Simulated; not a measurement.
# Mn2O6Bi2, PBE: a self-consistent calculation at fixed positions

Program: an electronic-structure code (development build), plane waves with its own PAW datasets. The cell is a known structure type with other elements put in, at an estimated volume. It was generated, and needn't be a real material.

## Input

Lengths are in Å, energies in eV and positions fractional. Keys for the starting density, mixing and convergence are left out.

```yaml
crystal:
  lattice:
    - [0.0, 4.02101924, 4.02101924]
    - [4.02101924, 0.0, 4.02101924]
    - [4.02101924, 4.02101924, 0.0]
  atoms:
    - { symbol: Mn, position: [0.0, 0.0, 0.0], spin: 4.0 }
    - { symbol: Mn, position: [0.5, 0.5, 0.5], spin: 4.0 }
    - { symbol: O, position: [0.75, 0.25, 0.25] }
    - { symbol: O, position: [0.25, 0.75, 0.75] }
    - { symbol: O, position: [0.25, 0.75, 0.25] }
    - { symbol: O, position: [0.75, 0.25, 0.75] }
    - { symbol: O, position: [0.25, 0.25, 0.75] }
    - { symbol: O, position: [0.75, 0.75, 0.25] }
    - { symbol: Bi, position: [0.25, 0.25, 0.25] }
    - { symbol: Bi, position: [0.75, 0.75, 0.75] }
kpoints:
  mp_grid: { grid: [4, 4, 4], shift: [0.0, 0.0, 0.0] }
magnetization:
  spin_polarized: true
scf:
  occupations: { method: fermi_dirac }
hamiltonian:
  pseudopotentials: { kind: paw }
  xc: pbe
basis:
  ecutwfc: 420
```

## Result

- Free energy: -35992.9828 eV per cell, -3599.2983 eV per atom (its zero depends on the PAW datasets)
- Energy extrapolated to zero smearing: -35992.9530 eV per cell
- Valence electrons: 96
- k-points at the start of the run: 8
- Spin: collinear
- Total spin moment of the cell: about 7.6 μB

Electrons near each atom are the smooth valence density's integral over a sphere (radii in Å: Mn 1.40, O 0.95, Bi 1.40). The spheres may overlap, only waves up to 11 Å⁻¹ are summed, and the values aren't ionic charges. The spin moments are the program's own, from other spheres that don't overlap.

| Atom | Electrons | Spin moment, μB |
|---|---|---|
| Mn 1 | 14.90 | 3.21 |
| Mn 2 | 14.90 | 3.21 |
| O 3 | 5.59 | 0.03 |
| O 4 | 5.59 | 0.03 |
| O 5 | 5.59 | 0.03 |
| O 6 | 5.59 | 0.03 |
| O 7 | 5.59 | 0.03 |
| O 8 | 5.59 | 0.03 |
| Bi 9 | 12.33 | 0.01 |
| Bi 10 | 12.33 | 0.01 |

Long-wave Fourier components of the smooth valence density, as the integral over the cell of the density times exp(-iG·r), in electrons:

| h k l | d, Å | Re | Im |
|---|---|---|---|
| 0 1 1 | 4.021 | 14.0 | 0.00 |
| 1 0 1 | 4.021 | 14.0 | 0.00 |
| 1 1 0 | 4.021 | 14.0 | 0.00 |
| 0 1 -1 | 2.843 | 25.8 | 0.00 |
| 1 0 -1 | 2.843 | 25.8 | 0.00 |
| 1 1 2 | 2.843 | 25.8 | 0.00 |
| 1 2 1 | 2.843 | 25.8 | 0.00 |
| 1 -1 0 | 2.843 | 25.8 | 0.00 |
| 2 1 1 | 2.843 | 25.8 | 0.00 |
| 0 0 2 | 2.321 | -15.8 | 0.00 |
| 0 2 0 | 2.321 | -15.8 | 0.00 |
| 2 0 0 | 2.321 | -15.8 | 0.00 |
| 2 2 2 | 2.321 | -15.8 | 0.00 |
| 0 2 2 | 2.010 | 42.1 | 0.00 |

This state isn't known to be the ground state.
